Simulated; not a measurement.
# Au2Ag2Te8, PBE: a self-consistent calculation at fixed positions

Program: an electronic-structure code (development build), plane waves with its own PAW datasets. The cell is strained, with displaced atoms. It was generated, and needn't be a real material.

## Input

Lengths are in Å, energies in eV and positions fractional. Keys for the starting density, mixing and convergence are left out.

```yaml
crystal:
  lattice:
    - [-3.054242, 0.049835, 8.311014]
    - [-0.052296, 4.343057, 0.007489]
    - [-8.789788, 0.104521, 0.034803]
  atoms:
    - { symbol: Au, position: [0.985867, 0.022533, 0.048158] }
    - { symbol: Au, position: [0.50493, 0.005619, 0.488787] }
    - { symbol: Ag, position: [0.250724, 0.580756, 0.215221] }
    - { symbol: Ag, position: [0.7312, 0.49207, 0.771085] }
    - { symbol: Te, position: [0.953182, 0.056018, 0.696398] }
    - { symbol: Te, position: [0.515992, 0.034455, 0.818243] }
    - { symbol: Te, position: [0.959513, 0.970933, 0.312596] }
    - { symbol: Te, position: [0.496917, 0.044819, 0.206744] }
    - { symbol: Te, position: [0.248758, 0.458826, 0.95537] }
    - { symbol: Te, position: [0.283458, 0.430751, 0.54321] }
    - { symbol: Te, position: [0.776297, 0.651788, 0.068156] }
    - { symbol: Te, position: [0.723401, 0.583805, 0.481865] }
kpoints:
  mp_grid: { grid: [2, 4, 3], shift: [0.5, 0.5, 0.0] }
magnetization:
  spin_polarized: false
scf:
  occupations: { method: fermi_dirac }
  lower_state_search: "off"
hamiltonian:
  pseudopotentials: { kind: paw }
  xc: pbe
basis:
  ecutwfc: 420
```

## Result

- Free energy: -97316.1575 eV per cell, -8109.6798 eV per atom (its zero depends on the PAW datasets)
- Energy extrapolated to zero smearing: -97316.0815 eV per cell
- Valence electrons: 204
- k-points at the start of the run: 12
- Spin: not polarised

Electrons near each atom are the smooth valence density's integral over a sphere (radii in Å: Au 1.40, Ag 1.40, Te 1.40). The spheres may overlap, only waves up to 11 Å⁻¹ are summed, and the values aren't ionic charges.

| Atom | Electrons |
|---|---|
| Au 1 | 18.21 |
| Au 2 | 18.02 |
| Ag 3 | 18.19 |
| Ag 4 | 18.25 |
| Te 5 | 14.00 |
| Te 6 | 14.06 |
| Te 7 | 14.40 |
| Te 8 | 14.11 |
| Te 9 | 14.18 |
| Te 10 | 14.02 |
| Te 11 | 14.17 |
| Te 12 | 14.18 |

Long-wave Fourier components of the smooth valence density, as its integral over the cell times exp(-iG·r), in electrons:

| h k l | d, Å | Re | Im |
|---|---|---|---|
| 1 0 0 | 8.299 | -6.25 | 11.0 |
| 0 0 1 | 8.237 | 3.77 | -6.48 |
| 1 0 1 | 7.243 | 0.44 | -10.6 |
| 1 0 -1 | 5.034 | 39.1 | 1.95 |
| 2 0 1 | 4.367 | 0.61 | -6.35 |
| 0 1 0 | 4.342 | 7.16 | 3.88 |
| 1 0 2 | 4.340 | -6.82 | -19.0 |
| 2 0 0 | 4.149 | -2.45 | 13.2 |
| 0 0 2 | 4.119 | 1.84 | -10.9 |
| 0 1 1 | 3.875 | 15.7 | -6.45 |
| 1 1 0 | 3.853 | -9.90 | 15.4 |
| 1 -1 0 | 3.842 | 16.4 | 7.61 |
| 0 1 -1 | 3.808 | -20.7 | 12.8 |
| 1 1 1 | 3.760 | 30.1 | 2.98 |

This state isn't known to be the ground state.
